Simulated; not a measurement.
# RbBr2, r2SCAN: a self-consistent calculation at fixed positions

Program: an electronic-structure code (development build), plane waves with its own PAW datasets. The cell is a known structure type with other elements put in, then strained and with its atoms displaced. It was generated, and needn't be a real material.

## Input

Lengths are in Å, energies in eV and positions fractional. Keys for the starting density, mixing and convergence are left out.

```yaml
crystal:
  lattice:
    - [4.320148, 0.002454, 0.005947]
    - [-2.157949, 3.734475, -0.003609]
    - [0.009636, -0.00119, 6.998179]
  atoms:
    - { symbol: Rb, position: [0.006295, 0.05172, 0.981567] }
    - { symbol: Br, position: [0.330094, 0.714851, 0.257161] }
    - { symbol: Br, position: [0.663598, 0.323679, 0.758286] }
kpoints:
  mp_grid: { grid: [5, 5, 3], shift: [0.0, 0.5, 0.5] }
magnetization:
  spin_polarized: false
scf:
  occupations: { method: fermi_dirac }
  lower_state_search: "off"
hamiltonian:
  pseudopotentials: { kind: paw }
  xc: r2scan
basis:
  ecutwfc: 500
```

## Result

- Free energy: -8865.5816 eV per cell, -2955.1939 eV per atom (its zero depends on the PAW datasets)
- Energy extrapolated to zero smearing: -8865.4723 eV per cell
- Valence electrons: 23
- k-points at the start of the run: 38
- Spin: not polarised

Electrons near each atom are the smooth valence density's integral over a sphere (radii in Å: Rb 1.40, Br 1.40). The spheres may overlap, only waves up to 11 Å⁻¹ are summed, and the values aren't ionic charges.

| Atom | Electrons |
|---|---|
| Rb 1 | 7.58 |
| Br 2 | 5.94 |
| Br 3 | 6.03 |

Long-wave Fourier components of the smooth valence density, as its integral over the cell times exp(-iG·r), in electrons:

| h k l | d, Å | Re | Im |
|---|---|---|---|
| 0 0 1 | 6.998 | 7.46 | 0.87 |
| 1 0 0 | 3.742 | 1.32 | -0.26 |
| 1 -1 0 | 3.738 | -0.03 | 0.73 |
| 0 1 0 | 3.736 | 2.38 | -1.39 |
| 0 0 2 | 3.499 | -2.39 | 1.85 |
| 1 0 1 | 3.303 | -1.17 | 0.51 |
| 1 -1 1 | 3.301 | 9.37 | 2.26 |
| 1 0 -1 | 3.297 | 10.4 | -0.31 |
| 0 1 -1 | 3.296 | -2.07 | -1.53 |
| 0 1 1 | 3.295 | 10.7 | -2.04 |
| 1 -1 -1 | 3.294 | -0.43 | -0.16 |
| 1 0 2 | 2.558 | 5.09 | 0.45 |
| 1 -1 2 | 2.558 | 5.61 | 1.77 |
| 0 1 -2 | 2.554 | 3.99 | -1.74 |

This state isn't known to be the ground state.
